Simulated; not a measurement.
# HfC, PBE: a self-consistent calculation at fixed positions

Program: an electronic-structure code (development build), plane waves with its own PAW datasets. The cell is a known structure type with other elements put in, then strained and with its atoms displaced. It was generated, and needn't be a real material.

## Input

Lengths are in Å, energies in eV and positions fractional. Keys for the starting density, mixing and convergence are left out.

```yaml
crystal:
  lattice:
    - [-0.006029, 2.385751, 2.349135]
    - [2.364433, -0.016218, 2.359324]
    - [2.331429, 2.362936, 0.016786]
  atoms:
    - { symbol: Hf, position: [0.001735, 0.014042, 0.992012] }
    - { symbol: C, position: [0.492445, 0.493207, 0.5032] }
kpoints:
  mp_grid: { grid: [7, 7, 7], shift: [0.0, 0.0, 0.0] }
magnetization:
  spin_polarized: false
scf:
  occupations: { method: fermi_dirac }
  lower_state_search: "off"
hamiltonian:
  pseudopotentials: { kind: paw }
  xc: pbe
basis:
  ecutwfc: 420
```

## Result

- Free energy: -15974.0790 eV per cell, -7987.0395 eV per atom (its zero depends on the PAW datasets)
- Energy extrapolated to zero smearing: -15974.0736 eV per cell
- Valence electrons: 30
- k-points at the start of the run: 172
- Spin: not polarised

Electrons near each atom are the smooth valence density's integral over a sphere (radii in Å: Hf 1.40, C 1.06). The spheres may overlap, only waves up to 11 Å⁻¹ are summed, and the values aren't ionic charges.

| Atom | Electrons |
|---|---|
| Hf 1 | 24.15 |
| C 2 | 3.84 |

Long-wave Fourier components of the smooth valence density, as its integral over the cell times exp(-iG·r), in electrons:

| h k l | d, Å | Re | Im |
|---|---|---|---|
| 0 1 0 | 2.747 | 14.1 | -1.54 |
| 1 0 0 | 2.731 | 14.1 | -0.28 |
| 1 1 1 | 2.723 | 14.0 | -0.95 |
| 0 0 1 | 2.697 | 14.0 | 0.86 |
| 1 0 1 | 2.382 | 16.3 | 0.62 |
| 0 1 1 | 2.351 | 16.1 | -0.50 |
| 1 1 0 | 2.346 | 16.0 | -1.24 |
| 1 -1 0 | 1.687 | 10.3 | 0.74 |
| 2 1 1 | 1.674 | 10.1 | -0.48 |
| 1 2 1 | 1.670 | 10.0 | -1.21 |
| 0 1 -1 | 1.669 | 10.0 | -1.26 |
| 1 1 2 | 1.659 | 10.0 | 0.05 |
| 1 0 -1 | 1.651 | 9.89 | -0.52 |
| 1 -1 1 | 1.440 | 6.84 | 0.93 |

This state isn't known to be the ground state.
